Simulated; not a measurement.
# GeSe, r2SCAN: a self-consistent calculation at fixed positions

Program: an electronic-structure code (development build), plane waves with its own PAW datasets. The cell is a known structure type with other elements put in, then strained and with its atoms displaced. It was generated, and needn't be a real material.

## Input

Lengths are in Å, energies in eV and positions fractional. Keys for the starting density, mixing and convergence are left out.

```yaml
crystal:
  lattice:
    - [-0.003312, 2.789628, 2.798353]
    - [2.795344, -0.001207, 2.796248]
    - [2.793417, 2.785596, 0.00072]
  atoms:
    - { symbol: Ge, position: [0.966409, 0.050289, 0.99118] }
    - { symbol: Se, position: [0.203172, 0.257122, 0.273202] }
kpoints:
  mp_grid: { grid: [6, 6, 6], shift: [0.5, 0.5, 0.0] }
magnetization:
  spin_polarized: false
scf:
  occupations: { method: cold, width: 0.0251 }
  lower_state_search: "off"
hamiltonian:
  pseudopotentials: { kind: paw }
  xc: r2scan
basis:
  ecutwfc: 500
```

## Result

- Free energy: -9779.5854 eV per cell, -4889.7927 eV per atom (its zero depends on the PAW datasets)
- Energy extrapolated to zero smearing: -9779.5853 eV per cell
- Valence electrons: 30
- k-points at the start of the run: 108
- Spin: not polarised

Electrons near each atom are the smooth valence density's integral over a sphere (radii in Å: Ge 1.40, Se 1.40). The spheres may overlap, only waves up to 11 Å⁻¹ are summed, and the values aren't ionic charges.

| Atom | Electrons |
|---|---|
| Ge 1 | 13.05 |
| Se 2 | 15.27 |

Long-wave Fourier components of the smooth valence density, as the integral over the cell of the density times exp(-iG·r), in electrons:

| h k l | d, Å | Re | Im |
|---|---|---|---|
| 1 0 0 | 3.230 | 13.1 | -8.79 |
| 0 1 0 | 3.226 | 9.01 | -14.5 |
| 1 1 1 | 3.224 | 8.82 | 10.8 |
| 0 0 1 | 3.223 | 8.33 | -10.7 |
| 1 1 0 | 2.797 | -0.82 | -3.52 |
| 0 1 1 | 2.796 | -1.23 | -0.42 |
| 1 0 1 | 2.788 | -1.32 | 0.90 |
| 1 0 -1 | 1.978 | 14.1 | 4.42 |
| 1 2 1 | 1.977 | 14.5 | -2.13 |
| 1 -1 0 | 1.976 | 13.5 | 6.20 |
| 2 1 1 | 1.976 | 14.3 | 4.16 |
| 0 1 -1 | 1.974 | 14.4 | -1.84 |
| 1 1 2 | 1.972 | 14.9 | -0.28 |
| 2 1 0 | 1.687 | 2.91 | 6.17 |

This state isn't known to be the ground state.
